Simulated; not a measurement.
# PdSc, PBEsol with spin-orbit coupling: a self-consistent calculation at fixed positions

Program: an electronic-structure code (development build), plane waves with its own PAW datasets. The cell is a known structure type with other elements put in, at an estimated volume. It was generated, and needn't be a real material.

## Input

Lengths are in Å, energies in eV and positions fractional. Keys for the starting density, mixing and convergence are left out.

```yaml
crystal:
  lattice:
    - [3.35924, 0.0, 0.0]
    - [0.0, 3.35924, 0.0]
    - [0.0, 0.0, 3.35924]
  atoms:
    - { symbol: Pd, position: [0.5, 0.5, 0.5], spin: 1, spin_axis: [0.0, 0.0, 1.0] }
    - { symbol: Sc, position: [0.0, 0.0, 0.0] }
kpoints:
  mp_grid: { grid: [5, 5, 5], shift: [0.0, 0.0, 0.0] }
magnetization:
  noncollinear: true
  spin_orbit: true
scf:
  occupations: { method: gaussian, width: 0.0257 }
hamiltonian:
  pseudopotentials: { kind: paw_fr }
  xc: pbesol
basis:
  ecutwfc: 420
```

## Result

- Free energy: -9021.6880 eV per cell, -4510.8440 eV per atom (its zero depends on the PAW datasets)
- Energy extrapolated to zero smearing: -9021.6872 eV per cell
- Valence electrons: 29
- k-points at the start of the run: 18
- Spin: spinor wavefunctions
- Total spin moment of the cell: about (0.0, 0.0, 0.1) μB

Electrons near each atom are the smooth valence density's integral over a sphere (radii in Å: Pd 1.40, Sc 1.40). The spheres may overlap, only waves up to 11 Å⁻¹ are summed, and the values aren't ionic charges. The spin moments are the program's own, under a smooth weight round each atom that overlaps its neighbours', so an atom can show some of a neighbour's spin and they needn't add up to the total.

| Atom | Electrons | Spin moment (x, y, z), μB |
|---|---|---|
| Pd 1 | 17.28 | 0.00, 0.00, 0.04 |
| Sc 2 | 9.49 | 0.00, 0.00, 0.03 |

Long-wave Fourier components of the smooth valence density, as its integral over the cell times exp(-iG·r), in electrons:

| h k l | d, Å | Re | Im |
|---|---|---|---|
| 0 0 1 | 3.359 | -5.80 | 0.00 |
| 0 1 0 | 3.359 | -5.80 | 0.00 |
| 1 0 0 | 3.359 | -5.80 | 0.00 |
| 0 1 1 | 2.375 | 14.2 | 0.00 |
| 0 1 -1 | 2.375 | 14.2 | 0.00 |
| 1 0 1 | 2.375 | 14.2 | 0.00 |
| 1 0 -1 | 2.375 | 14.2 | 0.00 |
| 1 1 0 | 2.375 | 14.2 | 0.00 |
| 1 -1 0 | 2.375 | 14.2 | 0.00 |
| 1 1 1 | 1.940 | -3.05 | 0.00 |
| 1 1 -1 | 1.940 | -3.05 | 0.00 |
| 1 -1 1 | 1.940 | -3.05 | 0.00 |
| 1 -1 -1 | 1.940 | -3.05 | 0.00 |
| 0 0 2 | 1.680 | 8.46 | 0.00 |

This state isn't known to be the ground state.
